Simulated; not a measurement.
# B4Pd4Ir4, a composed functional: a self-consistent calculation at fixed positions

Program: an electronic-structure code (development build), plane waves with its own PAW datasets. The cell matches entry 1511191 of the Crystallography Open Database, at 1.021 times its volume per atom.

## Input

Lengths are in Å, energies in eV and positions fractional. Keys for the starting density, mixing and convergence are left out.

```yaml
crystal:
  lattice:
    - [0.0, 4.416406, 3.33383]
    - [0.0, -4.416406, 3.33383]
    - [5.101198, 0.0, -3.33383]
  atoms:
    - { symbol: B, position: [0.698, 0.314, 0.966] }
    - { symbol: B, position: [0.348, 0.732, 0.034] }
    - { symbol: B, position: [0.482, 0.598, 0.534] }
    - { symbol: B, position: [0.064, 0.948, 0.466] }
    - { symbol: Pd, position: [0.8667, 0.53984, 0.73014] }
    - { symbol: Pd, position: [0.8097, 0.13656, 0.26986] }
    - { symbol: Pd, position: [0.88656, 0.0597, 0.76986] }
    - { symbol: Pd, position: [0.28984, 0.1167, 0.23014] }
    - { symbol: Ir, position: [0.64864, 0.6168, 0.26544] }
    - { symbol: Ir, position: [0.35136, 0.3832, 0.73456] }
    - { symbol: Ir, position: [0.1332, 0.60136, 0.23456] }
    - { symbol: Ir, position: [0.3668, 0.89864, 0.76544] }
kpoints:
  mp_grid: { grid: [4, 4, 4], shift: [0.0, 0.0, 0.5] }
magnetization:
  spin_polarized: false
scf:
  occupations: { method: cold, width: 0.023 }
  lower_state_search: "off"
hamiltonian:
  pseudopotentials: { kind: paw }
  xc: { exchange: rpbe, correlation: pbe }
basis:
  ecutwfc: 420
```

## Result

- Free energy: -76348.7261 eV per cell, -6362.3938 eV per atom (its zero depends on the PAW datasets)
- Energy extrapolated to zero smearing: -76348.7261 eV per cell
- Valence electrons: 152
- k-points at the start of the run: 15
- Spin: not polarised

Electrons near each atom are the smooth valence density's integral over a sphere (radii in Å: B 1.15, Pd 1.40, Ir 1.40). The spheres may overlap, only waves up to 11 Å⁻¹ are summed, and the values aren't ionic charges.

| Atom | Electrons |
|---|---|
| B 1 | 3.21 |
| B 2 | 3.21 |
| B 3 | 3.21 |
| B 4 | 3.21 |
| Pd 5 | 17.43 |
| Pd 6 | 17.43 |
| Pd 7 | 17.43 |
| Pd 8 | 17.43 |
| Ir 9 | 16.32 |
| Ir 10 | 16.32 |
| Ir 11 | 16.32 |
| Ir 12 | 16.32 |

Long-wave Fourier components of the smooth valence density, as its integral over the cell times exp(-iG·r), in electrons:

| h k l | d, Å | Re | Im |
|---|---|---|---|
| 0 1 0 | 4.718 | -0.54 | -4.89 |
| 0 1 -1 | 4.718 | 4.89 | -0.54 |
| 1 0 0 | 4.718 | 4.89 | -0.54 |
| 1 0 -1 | 4.718 | -0.54 | -4.89 |
| 1 -1 1 | 3.339 | -5.74 | 0.00 |
| 1 -1 -1 | 3.339 | -5.74 | 0.00 |
| 0 1 1 | 2.866 | 1.92 | -1.98 |
| 1 0 1 | 2.866 | -1.98 | -1.92 |
| 0 1 -2 | 2.866 | -1.98 | -1.92 |
| 1 0 -2 | 2.866 | 1.92 | -1.98 |
| 1 1 0 | 2.791 | 3.34 | -6.13 |
| 1 1 -2 | 2.791 | 3.34 | -6.13 |
| 0 2 -1 | 2.661 | 39.7 | -16.5 |
| 2 0 -1 | 2.661 | 39.7 | -16.5 |

This state isn't known to be the ground state.
